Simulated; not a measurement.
# Sm2Bi2, PBE: a self-consistent calculation at fixed positions

Program: an electronic-structure code (development build), plane waves with its own PAW datasets. The cell is strained, with displaced atoms. It was generated, and needn't be a real material.

## Input

Lengths are in Å, energies in eV and positions fractional. Keys for the starting density, mixing and convergence are left out.

```yaml
crystal:
  lattice:
    - [-3.199785, 6.47348, 3.175546]
    - [3.210703, -0.034603, 3.255671]
    - [3.192184, 3.240982, -0.016085]
  atoms:
    - { symbol: Sm, position: [0.991357, 0.0181, 0.010735] }
    - { symbol: Sm, position: [0.489231, 0.527107, 0.991836] }
    - { symbol: Bi, position: [0.259671, 0.748228, 0.511756] }
    - { symbol: Bi, position: [0.752586, 0.24361, 0.49345] }
kpoints:
  mp_grid: { grid: [3, 5, 5], shift: [0.5, 0.0, 0.0] }
magnetization:
  spin_polarized: false
scf:
  occupations: { method: fermi_dirac }
  lower_state_search: "off"
hamiltonian:
  pseudopotentials: { kind: paw }
  xc: pbe
basis:
  ecutwfc: 420
```

## Result

- Free energy: -41276.4829 eV per cell, -10319.1207 eV per atom (its zero depends on the PAW datasets)
- Energy extrapolated to zero smearing: -41275.6425 eV per cell
- Valence electrons: 62
- k-points at the start of the run: 38
- Spin: not polarised

Electrons near each atom are the smooth valence density's integral over a sphere (radii in Å: Sm 1.40, Bi 1.40). The spheres may overlap, only waves up to 11 Å⁻¹ are summed, and the values aren't ionic charges.

| Atom | Electrons |
|---|---|
| Sm 1 | 13.65 |
| Sm 2 | 13.67 |
| Bi 3 | 13.04 |
| Bi 4 | 13.03 |

Long-wave Fourier components of the smooth valence density, as its integral over the cell times exp(-iG·r), in electrons:

| h k l | d, Å | Re | Im |
|---|---|---|---|
| 1 0 0 | 7.407 | -0.59 | -0.17 |
| 0 1 0 | 3.935 | 0.38 | 0.62 |
| 1 0 1 | 3.922 | 1.69 | -1.52 |
| 0 1 1 | 3.865 | -1.56 | -0.67 |
| 1 -1 0 | 3.765 | 0.80 | 5.49 |
| 0 0 1 | 3.736 | 1.22 | 0.15 |
| 1 1 1 | 3.712 | 1.22 | -1.28 |
| 2 0 0 | 3.704 | 1.15 | 4.02 |
| 2 0 1 | 3.247 | 35.4 | 0.50 |
| 1 1 0 | 3.243 | 35.6 | -1.72 |
| 1 -1 -1 | 3.199 | 34.7 | 3.01 |
| 2 -1 0 | 2.975 | 0.65 | -0.74 |
| 2 1 1 | 2.953 | 1.79 | -0.89 |
| 1 0 -1 | 2.953 | -0.61 | 0.93 |

This state isn't known to be the ground state.
